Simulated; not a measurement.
# In2Hf4Ge4, r2SCAN: a self-consistent calculation at fixed positions

Program: an electronic-structure code (development build), plane waves with its own PAW datasets. The cell is a known structure type with other elements put in, then strained and with its atoms displaced. It was generated, and needn't be a real material.

## Input

Lengths are in Å, energies in eV and positions fractional. Keys for the starting density, mixing and convergence are left out.

```yaml
crystal:
  lattice:
    - [7.30726, 0.124246, -0.005952]
    - [0.124246, 6.803699, -0.027298]
    - [-0.003448, -0.015813, 4.036197]
  atoms:
    - { symbol: In, position: [0.003363, 0.990194, 0.99326] }
    - { symbol: In, position: [0.489754, 0.495635, 0.992822] }
    - { symbol: Hf, position: [0.180896, 0.684433, 0.49425] }
    - { symbol: Hf, position: [0.322417, 0.179449, 0.486808] }
    - { symbol: Hf, position: [0.824199, 0.321653, 0.49932] }
    - { symbol: Hf, position: [0.681272, 0.828416, 0.496817] }
    - { symbol: Ge, position: [0.377595, 0.885321, 0.01969] }
    - { symbol: Ge, position: [0.117576, 0.38419, 0.98196] }
    - { symbol: Ge, position: [0.616067, 0.117912, 0.992129] }
    - { symbol: Ge, position: [0.877515, 0.612341, 0.02257] }
kpoints:
  mp_grid: { grid: [3, 3, 5], shift: [0.5, 0.5, 0.5] }
magnetization:
  spin_polarized: false
scf:
  occupations: { method: cold, width: 0.0214 }
  lower_state_search: "off"
hamiltonian:
  pseudopotentials: { kind: paw }
  xc: r2scan
basis:
  ecutwfc: 500
```

## Result

- Free energy: -91369.3604 eV per cell, -9136.9360 eV per atom (its zero depends on the PAW datasets)
- Energy extrapolated to zero smearing: -91369.3604 eV per cell
- Valence electrons: 186
- k-points at the start of the run: 23
- Spin: not polarised

Electrons near each atom are the smooth valence density's integral over a sphere (radii in Å: In 1.40, Hf 1.40, Ge 1.40). The spheres may overlap, only waves up to 11 Å⁻¹ are summed, and the values aren't ionic charges.

| Atom | Electrons |
|---|---|
| In 1 | 11.54 |
| In 2 | 11.57 |
| Hf 3 | 23.82 |
| Hf 4 | 23.84 |
| Hf 5 | 23.80 |
| Hf 6 | 23.82 |
| Ge 7 | 13.27 |
| Ge 8 | 13.27 |
| Ge 9 | 13.25 |
| Ge 10 | 13.27 |

Long-wave Fourier components of the smooth valence density, as its integral over the cell times exp(-iG·r), in electrons:

| h k l | d, Å | Re | Im |
|---|---|---|---|
| 1 0 0 | 7.304 | 0.23 | -1.18 |
| 0 1 0 | 6.800 | 1.34 | -0.16 |
| 1 1 0 | 5.067 | -21.4 | 1.35 |
| 1 -1 0 | 4.892 | -22.5 | -0.99 |
| 0 0 1 | 4.036 | -18.2 | -3.26 |
| 2 0 0 | 3.652 | -28.4 | 2.22 |
| 1 0 -1 | 3.535 | 0.65 | -1.63 |
| 1 0 1 | 3.530 | -1.38 | 0.11 |
| 0 1 -1 | 3.483 | -3.81 | 0.88 |
| 0 1 1 | 3.459 | 1.03 | -0.95 |
| 0 2 0 | 3.400 | -24.6 | 3.53 |
| 2 1 0 | 3.266 | 23.7 | -4.63 |
| 2 -1 0 | 3.171 | -24.7 | -0.51 |
| 1 1 -1 | 3.168 | 8.53 | -2.33 |

This state isn't known to be the ground state.
